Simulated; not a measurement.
# CoCeO2, a composed functional: a self-consistent calculation at fixed positions

Program: an electronic-structure code (development build), plane waves with its own PAW datasets. The cell is a known structure type with other elements put in, at an estimated volume. It was generated, and needn't be a real material.

## Input

Lengths are in Å, energies in eV and positions fractional. Keys for the starting density, mixing and convergence are left out.

```yaml
crystal:
  lattice:
    - [1.676358, 2.903535, 0.0]
    - [-1.676358, 2.903535, 0.0]
    - [-1.676358, 0.967842, 5.48004]
  atoms:
    - { symbol: Co, position: [0.5, 0.0, 0.5], spin: 3.0 }
    - { symbol: Ce, position: [0.0, 0.0, 0.0], spin: 1.0 }
    - { symbol: O, position: [0.264, 0.472, 0.792] }
    - { symbol: O, position: [0.736, 0.528, 0.208] }
kpoints:
  mp_grid: { grid: [4, 4, 2], shift: [0, 0, 0] }
magnetization:
  spin_polarized: true
scf:
  occupations: { method: cold, width: 0.0105 }
hamiltonian:
  pseudopotentials: { kind: paw }
  xc: { preset: r2scan0, exx: 0.125 }
basis:
  ecutwfc: 500
```

## Result

The hybrid ran on the mesh above. Its free energy and density were then corrected to a 6×7×4 mesh, by adding the change that an r2SCAN run showed between the two meshes.

- Free energy: -12858.7592 eV per cell, -3214.6898 eV per atom (its zero depends on the PAW datasets)
- Valence electrons: 41
- k-points at the start of the run: 14
- Spin: collinear
- Total spin moment of the cell: about 3.0 μB

Electrons near each atom are the smooth valence density's integral over a sphere (radii in Å: Co 1.39, Ce 1.40, O 0.95). The spheres may overlap, only waves up to 11 Å⁻¹ are summed, and the values aren't ionic charges. The spin moments are the program's own, from other spheres that don't overlap.

| Atom | Electrons | Spin moment, μB |
|---|---|---|
| Co 1 | 15.94 | 1.95 |
| Ce 2 | 9.79 | 0.85 |
| O 3 | 5.77 | 0.02 |
| O 4 | 5.77 | 0.02 |

Long-wave Fourier components of the smooth valence density, as its integral over the cell times exp(-iG·r), in electrons:

| h k l | d, Å | Re | Im |
|---|---|---|---|
| 0 0 1 | 5.480 | -3.66 | 0.00 |
| 1 0 0 | 2.859 | -8.79 | 0.00 |
| 0 1 1 | 2.859 | -8.79 | 0.00 |
| 1 1 0 | 2.859 | -8.79 | 0.00 |
| 0 0 2 | 2.740 | 8.70 | 0.00 |
| 1 0 -1 | 2.738 | 7.60 | 0.00 |
| 0 1 0 | 2.738 | 7.60 | 0.00 |
| 1 1 1 | 2.738 | 7.61 | 0.00 |
| 1 0 1 | 2.372 | 20.9 | 0.00 |
| 0 1 2 | 2.372 | 20.9 | 0.00 |
| 1 1 -1 | 2.372 | 20.9 | 0.00 |
| 0 1 -1 | 2.176 | -11.2 | 0.00 |
| 1 0 -2 | 2.176 | -11.2 | 0.00 |
| 1 1 2 | 2.176 | -11.2 | 0.00 |

This state isn't known to be the ground state. A hybrid can settle in a wrong state on a partly filled d or f shell, so these values are doubtful.
